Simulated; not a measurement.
# SnF6P, PBE: a self-consistent calculation at fixed positions

Program: an electronic-structure code (development build), plane waves with its own PAW datasets. The cell is a known structure type with other elements put in, then strained and with its atoms displaced. It was generated, and needn't be a real material.

## Input

Lengths are in Å, energies in eV and positions fractional. Keys for the starting density, mixing and convergence are left out.

```yaml
crystal:
  lattice:
    - [0.034871, 3.863703, 3.876994]
    - [3.915234, -0.007773, 3.919637]
    - [3.895286, 3.886398, 0.012176]
  atoms:
    - { symbol: Sn, position: [0.510452, 0.483739, 0.498612] }
    - { symbol: F, position: [0.778535, 0.213976, 0.211876] }
    - { symbol: F, position: [0.215697, 0.802763, 0.189663] }
    - { symbol: F, position: [0.196406, 0.777749, 0.820819] }
    - { symbol: F, position: [0.789022, 0.19989, 0.794739] }
    - { symbol: F, position: [0.204871, 0.190273, 0.791246] }
    - { symbol: F, position: [0.789448, 0.789485, 0.216547] }
    - { symbol: P, position: [0.00699, 0.993491, 0.980602] }
kpoints:
  mp_grid: { grid: [4, 4, 4], shift: [0.5, 0.5, 0.0] }
magnetization:
  spin_polarized: false
scf:
  occupations: { method: fermi_dirac, width: 0.0323 }
  lower_state_search: "off"
hamiltonian:
  pseudopotentials: { kind: paw }
  xc: pbe
basis:
  ecutwfc: 420
```

## Result

- Free energy: -11627.6399 eV per cell, -1453.4550 eV per atom (its zero depends on the PAW datasets)
- Energy extrapolated to zero smearing: -11627.6351 eV per cell
- Valence electrons: 61
- k-points at the start of the run: 32
- Spin: not polarised

Electrons near each atom are the smooth valence density's integral over a sphere (radii in Å: Sn 1.40, F 0.96, P 1.39). The spheres may overlap, only waves up to 11 Å⁻¹ are summed, and the values aren't ionic charges.

| Atom | Electrons |
|---|---|
| Sn 1 | 12.20 |
| F 2 | 6.81 |
| F 3 | 6.87 |
| F 4 | 6.98 |
| F 5 | 6.90 |
| F 6 | 6.92 |
| F 7 | 6.85 |
| P 8 | 11.83 |

Long-wave Fourier components of the smooth valence density, as its integral over the cell times exp(-iG·r), in electrons:

| h k l | d, Å | Re | Im |
|---|---|---|---|
| 0 1 0 | 4.514 | 2.58 | -0.65 |
| 1 1 1 | 4.503 | 2.89 | 0.10 |
| 0 0 1 | 4.484 | 3.36 | -0.18 |
| 1 0 0 | 4.449 | 1.59 | 0.85 |
| 1 1 0 | 3.892 | 25.9 | 0.53 |
| 0 1 1 | 3.888 | 25.7 | 3.11 |
| 1 0 1 | 3.879 | 25.8 | -1.10 |
| 1 2 1 | 2.770 | 1.69 | 0.23 |
| 0 1 -1 | 2.758 | 1.89 | 1.64 |
| 1 1 2 | 2.751 | 1.94 | 1.18 |
| 1 -1 0 | 2.740 | 0.84 | -2.24 |
| 2 1 1 | 2.737 | 1.30 | 0.04 |
| 1 0 -1 | 2.731 | 1.44 | -3.29 |
| 1 2 0 | 2.359 | -7.76 | -1.85 |

This state isn't known to be the ground state.
